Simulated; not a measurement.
# S4Rb4Nb2, PBE: a self-consistent calculation at fixed positions

Program: an electronic-structure code (development build), plane waves with its own PAW datasets. The cell is a known structure type with other elements put in, then strained and with its atoms displaced. It was generated, and needn't be a real material.

## Input

Lengths are in Å, energies in eV and positions fractional. Keys for the starting density, mixing and convergence are left out.

```yaml
crystal:
  lattice:
    - [-0.013814, 0.014805, 6.450874]
    - [7.264297, -0.028791, -0.015622]
    - [3.612485, 6.709233, -3.217796]
  atoms:
    - { symbol: S, position: [0.909038, 0.265785, 0.800123] }
    - { symbol: S, position: [0.10161, 0.739978, 0.16293] }
    - { symbol: S, position: [0.589631, 0.040342, 0.229695] }
    - { symbol: S, position: [0.408586, 0.876303, 0.839898] }
    - { symbol: Rb, position: [0.153147, 0.225956, 0.304635] }
    - { symbol: Rb, position: [0.872008, 0.769243, 0.724543] }
    - { symbol: Rb, position: [0.327944, 0.526762, 0.719218] }
    - { symbol: Rb, position: [0.640582, 0.526719, 0.299411] }
    - { symbol: Nb, position: [0.279967, 0.964723, 0.03371] }
    - { symbol: Nb, position: [0.72722, 0.997199, 0.956284] }
kpoints:
  mp_grid: { grid: [3, 3, 3], shift: [0.0, 0.5, 0.5] }
magnetization:
  spin_polarized: false
scf:
  occupations: { method: fermi_dirac }
  lower_state_search: "off"
hamiltonian:
  pseudopotentials: { kind: paw }
  xc: pbe
basis:
  ecutwfc: 420
```

## Result

- Free energy: -25788.5519 eV per cell, -2578.8552 eV per atom (its zero depends on the PAW datasets)
- Energy extrapolated to zero smearing: -25788.4428 eV per cell
- Valence electrons: 86
- k-points at the start of the run: 14
- Spin: not polarised

Electrons near each atom are the smooth valence density's integral over a sphere (radii in Å: S 1.32, Rb 1.40, Nb 1.40). The spheres may overlap, only waves up to 11 Å⁻¹ are summed, and the values aren't ionic charges.

| Atom | Electrons |
|---|---|
| S 1 | 5.35 |
| S 2 | 5.66 |
| S 3 | 5.40 |
| S 4 | 5.61 |
| Rb 5 | 7.45 |
| Rb 6 | 7.49 |
| Rb 7 | 7.47 |
| Rb 8 | 7.49 |
| Nb 9 | 11.82 |
| Nb 10 | 11.48 |

Long-wave Fourier components of the smooth valence density, as its integral over the cell times exp(-iG·r), in electrons:

| h k l | d, Å | Re | Im |
|---|---|---|---|
| 0 0 1 | 6.731 | 22.3 | 1.01 |
| 0 1 0 | 6.414 | 17.4 | 7.39 |
| 0 1 1 | 6.372 | 18.1 | 4.37 |
| 1 0 0 | 5.828 | -2.67 | -1.63 |
| 1 0 -1 | 5.807 | 1.48 | -4.48 |
| 1 -1 -1 | 4.834 | -1.20 | 2.45 |
| 1 1 0 | 4.813 | -2.43 | -1.34 |
| 1 -1 0 | 3.942 | -1.71 | 3.37 |
| 1 1 -1 | 3.919 | 8.94 | -2.37 |
| 1 1 1 | 3.912 | -8.56 | 2.22 |
| 1 -1 -2 | 3.910 | 2.20 | -5.80 |
| 0 1 -1 | 3.831 | 26.5 | 5.81 |
| 0 1 2 | 3.804 | 26.8 | 2.10 |
| 1 0 1 | 3.692 | -5.71 | 1.45 |

This state isn't known to be the ground state.
